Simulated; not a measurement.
# ClGeAuSnHfPd, a composed functional: a self-consistent calculation at fixed positions

Program: an electronic-structure code (development build), plane waves with its own PAW datasets. The cell is a stack of two films. It was generated, and needn't be a real material.

## Input

Lengths are in Å, energies in eV and positions fractional. Keys for the starting density, mixing and convergence are left out.

```yaml
crystal:
  lattice:
    - [4.300892, -0.005832, 0.022478]
    - [2.155495, -3.734668, 0.004556]
    - [0.042862, 0.014715, 8.219487]
  atoms:
    - { symbol: Cl, position: [0.061073, 0.515888, 0.119044] }
    - { symbol: Ge, position: [0.758546, 0.207277, 0.353532] }
    - { symbol: Au, position: [0.392845, 0.863719, 0.343085] }
    - { symbol: Sn, position: [0.709518, 0.919797, 0.583915] }
    - { symbol: Hf, position: [0.411446, 0.588896, 0.823379] }
    - { symbol: Pd, position: [0.735588, 0.929535, 0.934435] }
kpoints:
  mp_grid: { grid: [5, 5, 3], shift: [0.5, 0.0, 0.5] }
magnetization:
  spin_polarized: false
scf:
  occupations: { method: fermi_dirac, width: 0.0466 }
  lower_state_search: "off"
hamiltonian:
  pseudopotentials: { kind: paw }
  xc: { exchange: { pbe: 0.77, slater: 0.23 }, correlation: lda }
basis:
  ecutwfc: 420
```

## Result

- Free energy: -47290.4642 eV per cell, -7881.7440 eV per atom (its zero depends on the PAW datasets)
- Energy extrapolated to zero smearing: -47290.4502 eV per cell
- Valence electrons: 98
- k-points at the start of the run: 38
- Spin: not polarised

Electrons near each atom are the smooth valence density's integral over a sphere (radii in Å: Cl 1.28, Ge 1.40, Au 1.40, Sn 1.40, Hf 1.40, Pd 1.40). The spheres may overlap, only waves up to 11 Å⁻¹ are summed, and the values aren't ionic charges.

| Atom | Electrons |
|---|---|
| Cl 1 | 6.33 |
| Ge 2 | 13.32 |
| Au 3 | 18.14 |
| Sn 4 | 12.57 |
| Hf 5 | 23.87 |
| Pd 6 | 17.59 |

Long-wave Fourier components of the smooth valence density, as its integral over the cell times exp(-iG·r), in electrons:

| h k l | d, Å | Re | Im |
|---|---|---|---|
| 0 0 1 | 8.219 | 2.09 | 5.43 |
| 0 0 2 | 4.110 | -6.09 | 37.1 |
| 0 1 0 | 3.732 | 11.5 | 21.2 |
| 1 1 0 | 3.731 | 12.1 | 9.20 |
| 1 0 0 | 3.722 | -26.3 | 12.9 |
| 1 1 1 | 3.406 | -16.3 | 17.4 |
| 1 0 1 | 3.404 | 1.63 | -13.6 |
| 0 1 -1 | 3.402 | 0.12 | 18.5 |
| 0 1 1 | 3.393 | -25.4 | -5.47 |
| 1 1 -1 | 3.388 | 14.6 | 5.76 |
| 1 0 -1 | 3.377 | 2.18 | 7.18 |
| 1 0 2 | 2.774 | 11.7 | -4.19 |
| 1 1 2 | 2.772 | -11.3 | 37.5 |
| 0 1 -2 | 2.768 | 20.6 | -3.68 |

This state isn't known to be the ground state.
